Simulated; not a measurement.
# Mg16O15, PBE: a self-consistent calculation at fixed positions

Program: an electronic-structure code (development build), plane waves with its own PAW datasets. The cell is a crystal's, with a point defect. It was generated, and needn't be a real material.

## Input

Lengths are in Å, energies in eV and positions fractional. Keys for the starting density, mixing and convergence are left out.

```yaml
crystal:
  lattice:
    - [-4.25676368, 4.25676368, 4.25676368]
    - [4.25676368, -4.25676368, 4.25676368]
    - [4.25676368, 4.25676368, -4.25676368]
  atoms:
    - { symbol: Mg, position: [0.987079793, 0.987079793, 0.0], spin: 0.1667 }
    - { symbol: Mg, position: [0.987079793, 0.25, 0.737079793], spin: 0.1667 }
    - { symbol: Mg, position: [0.0, 0.5, 0.5] }
    - { symbol: Mg, position: [0.0, 0.75, 0.25] }
    - { symbol: Mg, position: [0.25, 0.987079793, 0.737079793], spin: 0.1667 }
    - { symbol: Mg, position: [0.25, 0.25, 0.5] }
    - { symbol: Mg, position: [0.25, 0.512920207, 0.262920207], spin: 0.1667 }
    - { symbol: Mg, position: [0.25, 0.75, 0.0] }
    - { symbol: Mg, position: [0.5, 0.0, 0.5] }
    - { symbol: Mg, position: [0.512920207, 0.25, 0.262920207], spin: 0.1667 }
    - { symbol: Mg, position: [0.512920207, 0.512920207, 0.0], spin: 0.1667 }
    - { symbol: Mg, position: [0.5, 0.75, 0.75] }
    - { symbol: Mg, position: [0.75, 0.0, 0.25] }
    - { symbol: Mg, position: [0.75, 0.25, 0.0] }
    - { symbol: Mg, position: [0.75, 0.5, 0.75] }
    - { symbol: Mg, position: [0.75, 0.75, 0.5] }
    - { symbol: O, position: [0.5, 0.5, 0.5] }
    - { symbol: O, position: [0.5, 0.75, 0.25] }
    - { symbol: O, position: [0.5, 0.0, 0.0] }
    - { symbol: O, position: [0.5, 0.25, 0.75] }
    - { symbol: O, position: [0.75, 0.5, 0.25] }
    - { symbol: O, position: [0.75, 0.75, 0.0] }
    - { symbol: O, position: [0.75, 0.0, 0.75] }
    - { symbol: O, position: [0.75, 0.25, 0.5] }
    - { symbol: O, position: [0.0, 0.5, 0.0] }
    - { symbol: O, position: [0.0, 0.75, 0.75] }
    - { symbol: O, position: [0.0, 0.0, 0.5] }
    - { symbol: O, position: [0.0, 0.25, 0.25] }
    - { symbol: O, position: [0.25, 0.5, 0.75] }
    - { symbol: O, position: [0.25, 0.75, 0.5] }
    - { symbol: O, position: [0.25, 0.0, 0.25] }
kpoints:
  mp_grid: { grid: [3, 3, 3], shift: [0.0, 0.0, 0.0] }
magnetization:
  spin_polarized: true
scf:
  occupations: { method: gaussian, width: 0.0196 }
hamiltonian:
  pseudopotentials: { kind: paw }
  xc: pbe
basis:
  ecutwfc: 420
total_charge: 1
```

## Result

- Free energy: -39344.9308 eV per cell, -1269.1913 eV per atom (its zero depends on the PAW datasets)
- Energy extrapolated to zero smearing: -39344.9308 eV per cell
- Valence electrons: 249
- k-points at the start of the run: 4
- Spin: collinear

Electrons near each atom are the smooth valence density's integral over a sphere (radii in Å: Mg 1.40, O 0.95). The spheres may overlap, only waves up to 11 Å⁻¹ are summed, and the values aren't ionic charges. The spin moments are the program's own, from other spheres that don't overlap.

| Atom | Electrons | Spin moment, μB |
|---|---|---|
| Mg 1 | 9.54 | 0.01 |
| Mg 2 | 9.54 | 0.01 |
| Mg 3 | 9.58 | 0.00 |
| Mg 4 | 9.58 | 0.00 |
| Mg 5 | 9.54 | 0.01 |
| Mg 6 | 9.58 | 0.00 |
| Mg 7 | 9.54 | 0.01 |
| Mg 8 | 9.58 | 0.00 |
| Mg 9 | 9.58 | 0.00 |
| Mg 10 | 9.54 | 0.01 |
| Mg 11 | 9.54 | 0.01 |
| Mg 12 | 9.58 | 0.00 |
| Mg 13 | 9.58 | 0.00 |
| Mg 14 | 9.58 | 0.00 |
| Mg 15 | 9.58 | 0.00 |
| Mg 16 | 9.58 | 0.00 |
| O 17 | 5.75 | 0.02 |
| O 18 | 5.75 | 0.02 |
| O 19 | 5.75 | 0.02 |
| O 20 | 5.75 | 0.02 |
| O 21 | 5.75 | 0.02 |
| O 22 | 5.79 | 0.00 |
| O 23 | 5.75 | 0.02 |
| O 24 | 5.79 | 0.00 |
| O 25 | 5.75 | 0.02 |
| O 26 | 5.75 | 0.02 |
| O 27 | 5.75 | 0.02 |
| O 28 | 5.75 | 0.02 |
| O 29 | 5.75 | 0.02 |
| O 30 | 5.79 | 0.00 |
| O 31 | 5.75 | 0.02 |

Long-wave Fourier components of the smooth valence density, as its integral over the cell times exp(-iG·r), in electrons:

| h k l | d, Å | Re | Im |
|---|---|---|---|
| 0 0 1 | 6.020 | -8.60 | 0.00 |
| 0 1 0 | 6.020 | 0.00 | 8.60 |
| 0 1 -1 | 6.020 | 0.00 | 8.60 |
| 1 0 0 | 6.020 | 0.00 | 8.60 |
| 1 0 -1 | 6.020 | 0.00 | 8.60 |
| 1 -1 0 | 6.020 | -8.60 | 0.00 |
| 1 1 -1 | 4.257 | 5.18 | 0.00 |
| 1 -1 1 | 4.257 | -5.18 | 0.00 |
| 1 -1 -1 | 4.257 | -5.18 | 0.00 |
| 0 1 1 | 3.476 | 0.00 | 7.22 |
| 0 1 -2 | 3.476 | 0.00 | 7.22 |
| 0 2 -1 | 3.476 | 7.22 | 0.00 |
| 1 0 1 | 3.476 | 0.00 | 7.22 |
| 1 0 -2 | 3.476 | 0.00 | 7.22 |

This state isn't known to be the ground state.
